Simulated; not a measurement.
# CsIO3, PBEsol: a self-consistent calculation at fixed positions

Program: an electronic-structure code (development build), plane waves with its own PAW datasets. The cell matches entry 4002889 of the Crystallography Open Database, at 1.028 times its volume per atom.

## Input

Lengths are in Å, energies in eV and positions fractional. Keys for the starting density, mixing and convergence are left out.

```yaml
crystal:
  lattice:
    - [3.333109, 1.924373, 2.720614]
    - [-3.333109, 1.924373, 2.720614]
    - [0.0, -3.848747, 2.720614]
  atoms:
    - { symbol: Cs, position: [0.3119, 0.3119, 0.3119] }
    - { symbol: I, position: [0.8033, 0.8033, 0.8033] }
    - { symbol: O, position: [0.8117, 0.3986, 0.8117] }
    - { symbol: O, position: [0.8117, 0.8117, 0.3986] }
    - { symbol: O, position: [0.3986, 0.8117, 0.8117] }
kpoints:
  mp_grid: { grid: [4, 4, 4], shift: [0.5, 0.5, 0.5] }
magnetization:
  spin_polarized: false
scf:
  occupations: { method: fermi_dirac, width: 0.016 }
  lower_state_search: "off"
hamiltonian:
  pseudopotentials: { kind: paw }
  xc: pbesol
basis:
  ecutwfc: 420
```

## Result

- Free energy: -14697.5016 eV per cell, -2939.5003 eV per atom (its zero depends on the PAW datasets)
- Energy extrapolated to zero smearing: -14697.5016 eV per cell
- Valence electrons: 44
- k-points at the start of the run: 10
- Spin: not polarised

Electrons near each atom are the smooth valence density's integral over a sphere (radii in Å: Cs 1.40, I 1.40, O 0.95). The spheres may overlap, only waves up to 11 Å⁻¹ are summed, and the values aren't ionic charges.

| Atom | Electrons |
|---|---|
| Cs 1 | 6.69 |
| I 2 | 15.47 |
| O 3 | 5.59 |
| O 4 | 5.59 |
| O 5 | 5.59 |

Long-wave Fourier components of the smooth valence density, as the integral over the cell of the density times exp(-iG·r), in electrons:

| h k l | d, Å | Re | Im |
|---|---|---|---|
| 0 0 1 | 4.713 | 1.88 | 13.9 |
| 0 1 0 | 4.713 | 1.88 | 13.9 |
| 1 0 0 | 4.713 | 1.88 | 13.9 |
| 0 1 -1 | 3.333 | 10.9 | 0.00 |
| 1 0 -1 | 3.333 | 10.9 | 0.00 |
| 1 -1 0 | 3.333 | 10.9 | 0.00 |
| 0 1 1 | 3.332 | -12.0 | 3.22 |
| 1 0 1 | 3.332 | -12.0 | 3.22 |
| 1 1 0 | 3.332 | -12.0 | 3.22 |
| 1 1 -1 | 2.721 | -3.93 | -2.64 |
| 1 -1 1 | 2.721 | -3.93 | -2.64 |
| 1 -1 -1 | 2.721 | -3.93 | 2.64 |
| 1 1 1 | 2.721 | 6.88 | -5.66 |
| 0 0 2 | 2.357 | -11.2 | 14.6 |

This state isn't known to be the ground state.
